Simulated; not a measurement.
# K2CaC2O6, PBE: a self-consistent calculation at fixed positions

Program: an electronic-structure code (development build), plane waves with its own PAW datasets. The cell matches entry 9016684 of the Crystallography Open Database, at 1.025 times its volume per atom.

## Input

Lengths are in Å, energies in eV and positions fractional. Keys for the starting density, mixing and convergence are left out.

```yaml
crystal:
  lattice:
    - [2.713158, 4.699325, 0.0]
    - [-2.713158, 4.699325, 0.0]
    - [0.0, -3.13288, 6.101605]
  atoms:
    - { symbol: K, position: [0.20927, 0.20927, 0.62781] }
    - { symbol: K, position: [0.79073, 0.79073, 0.37219] }
    - { symbol: Ca, position: [0.0, 0.0, 0.0] }
    - { symbol: C, position: [0.58831, 0.58831, 0.76493] }
    - { symbol: C, position: [0.41169, 0.41169, 0.23507] }
    - { symbol: O, position: [0.72528, 0.312, 0.76256] }
    - { symbol: O, position: [0.72528, 0.72528, 0.76256] }
    - { symbol: O, position: [0.312, 0.72528, 0.76256] }
    - { symbol: O, position: [0.27472, 0.688, 0.23744] }
    - { symbol: O, position: [0.688, 0.27472, 0.23744] }
    - { symbol: O, position: [0.27472, 0.27472, 0.23744] }
kpoints:
  mp_grid: { grid: [4, 4, 3], shift: [0.0, 0.0, 0.0] }
magnetization:
  spin_polarized: false
scf:
  occupations: { method: fermi_dirac }
  lower_state_search: "off"
hamiltonian:
  pseudopotentials: { kind: paw }
  xc: pbe
basis:
  ecutwfc: 420
```

## Result

- Free energy: -8806.3353 eV per cell, -800.5759 eV per atom (its zero depends on the PAW datasets)
- Energy extrapolated to zero smearing: -8806.3353 eV per cell
- Valence electrons: 72
- k-points at the start of the run: 17
- Spin: not polarised

Electrons near each atom are the smooth valence density's integral over a sphere (radii in Å: K 1.40, Ca 1.40, C 1.06, O 0.95). The spheres may overlap, only waves up to 11 Å⁻¹ are summed, and the values aren't ionic charges.

| Atom | Electrons |
|---|---|
| K 1 | 7.85 |
| K 2 | 7.85 |
| Ca 3 | 8.54 |
| C 4 | 5.87 |
| C 5 | 5.87 |
| O 6 | 5.95 |
| O 7 | 5.95 |
| O 8 | 5.95 |
| O 9 | 5.95 |
| O 10 | 5.95 |
| O 11 | 5.95 |

Long-wave Fourier components of the smooth valence density, as its integral over the cell times exp(-iG·r), in electrons:

| h k l | d, Å | Re | Im |
|---|---|---|---|
| 0 0 1 | 6.102 | 1.12 | 0.00 |
| 0 1 0 | 4.552 | -1.44 | 0.00 |
| 1 0 0 | 4.552 | -1.44 | 0.00 |
| 1 1 -1 | 4.552 | -1.44 | 0.00 |
| 0 1 -1 | 4.181 | 8.69 | 0.00 |
| 1 0 -1 | 4.181 | 8.69 | 0.00 |
| 1 1 0 | 4.181 | 8.69 | 0.00 |
| 0 1 1 | 3.279 | -1.36 | 0.00 |
| 1 0 1 | 3.279 | -1.36 | 0.00 |
| 1 1 -2 | 3.279 | -1.36 | 0.00 |
| 0 0 2 | 3.051 | -25.9 | 0.00 |
| 0 1 -2 | 2.888 | 25.9 | 0.00 |
| 1 0 -2 | 2.888 | 25.9 | 0.00 |
| 1 1 1 | 2.888 | 25.9 | 0.00 |

This state isn't known to be the ground state.
